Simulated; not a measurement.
# Au2Ag2Te4, PBE: a self-consistent calculation at fixed positions

Program: an electronic-structure code (development build), plane waves with its own PAW datasets. The cell is strained, with displaced atoms. It was generated, and needn't be a real material.

## Input

Lengths are in Å, energies in eV and positions fractional. Keys for the starting density, mixing and convergence are left out.

```yaml
crystal:
  lattice:
    - [4.989795, -0.007208, -0.007325]
    - [-0.006216, 4.353283, -0.065837]
    - [-0.005578, -0.110809, 7.429646]
  atoms:
    - { symbol: Au, position: [0.976945, 0.927423, 0.061716] }
    - { symbol: Au, position: [0.999701, 0.028543, 0.473045] }
    - { symbol: Ag, position: [0.481959, 0.477826, 0.968573] }
    - { symbol: Ag, position: [0.529655, 0.503487, 0.512099] }
    - { symbol: Te, position: [0.619637, 0.026074, 0.296822] }
    - { symbol: Te, position: [0.364805, 0.933297, 0.750853] }
    - { symbol: Te, position: [0.13046, 0.529917, 0.240694] }
    - { symbol: Te, position: [0.857854, 0.502784, 0.749381] }
kpoints:
  mp_grid: { grid: [4, 4, 3], shift: [0.5, 0.5, 0.0] }
magnetization:
  spin_polarized: false
scf:
  occupations: { method: gaussian, width: 0.0975 }
  lower_state_search: "off"
hamiltonian:
  pseudopotentials: { kind: paw }
  xc: pbe
basis:
  ecutwfc: 420
```

## Result

- Free energy: -69392.8876 eV per cell, -8674.1109 eV per atom (its zero depends on the PAW datasets)
- Energy extrapolated to zero smearing: -69392.8786 eV per cell
- Valence electrons: 140
- k-points at the start of the run: 24
- Spin: not polarised

Electrons near each atom are the smooth valence density's integral over a sphere (radii in Å: Au 1.40, Ag 1.40, Te 1.40). The spheres may overlap, only waves up to 11 Å⁻¹ are summed, and the values aren't ionic charges.

| Atom | Electrons |
|---|---|
| Au 1 | 18.16 |
| Au 2 | 18.20 |
| Ag 3 | 18.29 |
| Ag 4 | 18.43 |
| Te 5 | 14.52 |
| Te 6 | 14.19 |
| Te 7 | 14.41 |
| Te 8 | 14.31 |

Long-wave Fourier components of the smooth valence density, as its integral over the cell times exp(-iG·r), in electrons:

| h k l | d, Å | Re | Im |
|---|---|---|---|
| 0 0 1 | 7.427 | -4.63 | -4.07 |
| 1 0 0 | 4.990 | -1.64 | 3.24 |
| 0 1 0 | 4.352 | -3.67 | 7.50 |
| 1 0 -1 | 4.146 | 2.25 | 6.66 |
| 1 0 1 | 4.138 | 1.60 | -17.6 |
| 0 1 -1 | 3.805 | -3.20 | 18.0 |
| 0 0 2 | 3.714 | 8.07 | 3.17 |
| 0 1 1 | 3.707 | -7.30 | -4.97 |
| 1 -1 0 | 3.284 | 19.1 | -4.75 |
| 1 1 0 | 3.275 | 27.8 | 4.64 |
| 1 -1 1 | 3.028 | 21.9 | -6.91 |
| 1 1 -1 | 3.024 | -34.5 | 12.8 |
| 1 0 -2 | 2.982 | -2.73 | 15.2 |
| 1 -1 -1 | 2.981 | -20.2 | -2.86 |

This state isn't known to be the ground state.
